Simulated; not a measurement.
# NiO2Ag2, PBE +U with spin-orbit coupling: a self-consistent calculation at fixed positions

Program: an electronic-structure code (development build), plane waves with its own PAW datasets. The cell is a known structure type with other elements put in, at an estimated volume. It was generated, and needn't be a real material.

## Input

Lengths are in Å, energies in eV and positions fractional. Keys for the starting density, mixing and convergence are left out.

```yaml
crystal:
  lattice:
    - [0.0, 2.928163, 0.0]
    - [4.434278, 0.0, 0.0]
    - [2.217139, 1.464082, -4.817436]
  atoms:
    - { symbol: Ni, position: [0.0, 0.0, 0.0], spin: 2, spin_axis: [0.403, 0.26612, -0.87565] }
    - { symbol: O, position: [0.3627, 0.8627, 0.2746] }
    - { symbol: O, position: [0.6373, 0.1373, 0.7254] }
    - { symbol: Ag, position: [0.35758, 0.35758, 0.28484] }
    - { symbol: Ag, position: [0.64242, 0.64242, 0.71516] }
kpoints:
  mp_grid: { grid: [6, 5, 4], shift: [0.0, 0.0, 0.5] }
magnetization:
  noncollinear: true
  spin_orbit: true
scf:
  occupations: { method: fermi_dirac }
hamiltonian:
  pseudopotentials: { kind: paw_fr }
  xc: pbe
  hubbard:
    projectors: all-electron-ortho-atomic
    sites: [{ species: Ni, l: d, u_eff: 2.76 }]
basis:
  ecutwfc: 420
```

## Result

- Free energy: -22156.1772 eV per cell, -4431.2354 eV per atom (its zero depends on the PAW datasets)
- Energy extrapolated to zero smearing: -22156.1660 eV per cell
- Valence electrons: 68
- k-points at the start of the run: 60
- Spin: spinor wavefunctions, with every site's spin moment under 0.01 μB

Electrons near each atom are the smooth valence density's integral over a sphere (radii in Å: Ni 1.38, O 0.95, Ag 1.40). The spheres may overlap, only waves up to 11 Å⁻¹ are summed, and the values aren't ionic charges.

| Atom | Electrons |
|---|---|
| Ni 1 | 17.98 |
| O 2 | 5.59 |
| O 3 | 5.59 |
| Ag 4 | 18.04 |
| Ag 5 | 18.04 |

Eigenvalues of the Hubbard occupation matrices (spin and orbital together):

- Ni 1 3d: 0.43 0.43 0.87 0.87 0.99 0.99 0.99 0.99 1.00 1.00

Long-wave Fourier components of the smooth valence density, as the integral over the cell of the density times exp(-iG·r), in electrons:

| h k l | d, Å | Re | Im |
|---|---|---|---|
| 0 0 1 | 4.817 | 7.34 | 0.00 |
| 0 1 0 | 4.028 | 3.01 | 0.00 |
| 0 1 1 | 4.028 | 3.01 | 0.00 |
| 1 0 1 | 2.802 | -7.34 | 0.00 |
| 1 0 0 | 2.802 | -7.34 | 0.00 |
| 0 1 2 | 2.601 | 26.0 | 0.00 |
| 0 1 -1 | 2.601 | 26.0 | 0.00 |
| 1 1 1 | 2.443 | 25.8 | 0.00 |
| 1 -1 0 | 2.443 | 25.8 | 0.00 |
| 0 0 2 | 2.409 | -13.9 | 0.00 |
| 0 2 1 | 2.217 | 37.3 | 0.00 |
| 1 1 2 | 2.179 | 8.22 | 0.00 |
| 1 -1 1 | 2.179 | 8.22 | 0.00 |
| 1 1 0 | 2.179 | 8.22 | 0.00 |

This state isn't known to be the ground state.
